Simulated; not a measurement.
# SiAuSc, PBE: a self-consistent calculation at fixed positions

Program: an electronic-structure code (development build), plane waves with its own PAW datasets. The cell is a known structure type with other elements put in, at an estimated volume. It was generated, and needn't be a real material.

## Input

Lengths are in Å, energies in eV and positions fractional. Keys for the starting density, mixing and convergence are left out.

```yaml
crystal:
  lattice:
    - [0.0, 2.997868, 2.997868]
    - [2.997868, 0.0, 2.997868]
    - [2.997868, 2.997868, 0.0]
  atoms:
    - { symbol: Si, position: [0.0, 0.0, 0.0] }
    - { symbol: Au, position: [0.75, 0.75, 0.75] }
    - { symbol: Sc, position: [0.5, 0.5, 0.5] }
kpoints:
  mp_grid: { grid: [5, 5, 5], shift: [0.0, 0.0, 0.0] }
magnetization:
  spin_polarized: false
scf:
  occupations: { method: fermi_dirac }
  lower_state_search: "off"
hamiltonian:
  pseudopotentials: { kind: paw }
  xc: pbe
basis:
  ecutwfc: 420
```

## Result

- Free energy: -15922.7440 eV per cell, -5307.5813 eV per atom (its zero depends on the PAW datasets)
- Energy extrapolated to zero smearing: -15922.7419 eV per cell
- Valence electrons: 34
- k-points at the start of the run: 10
- Spin: not polarised

Electrons near each atom are the smooth valence density's integral over a sphere (radii in Å: Si 1.40, Au 1.40, Sc 1.40). The spheres may overlap, only waves up to 11 Å⁻¹ are summed, and the values aren't ionic charges.

| Atom | Electrons |
|---|---|
| Si 1 | 3.45 |
| Au 2 | 18.30 |
| Sc 3 | 9.86 |

Long-wave Fourier components of the smooth valence density, as the integral over the cell of the density times exp(-iG·r), in electrons:

| h k l | d, Å | Re | Im |
|---|---|---|---|
| 0 0 1 | 3.462 | -5.56 | 13.1 |
| 0 1 0 | 3.462 | -5.56 | 13.1 |
| 1 0 0 | 3.462 | -5.56 | 13.1 |
| 1 1 1 | 3.462 | -5.56 | -13.1 |
| 0 1 1 | 2.998 | -4.26 | 0.00 |
| 1 0 1 | 2.998 | -4.26 | 0.00 |
| 1 1 0 | 2.998 | -4.26 | 0.00 |
| 0 1 -1 | 2.120 | 12.2 | 0.00 |
| 1 0 -1 | 2.120 | 12.2 | 0.00 |
| 1 1 2 | 2.120 | 12.2 | 0.00 |
| 1 2 1 | 2.120 | 12.2 | 0.00 |
| 1 -1 0 | 2.120 | 12.2 | 0.00 |
| 2 1 1 | 2.120 | 12.2 | 0.00 |
| 0 1 2 | 1.808 | -3.62 | -5.69 |

This state isn't known to be the ground state.
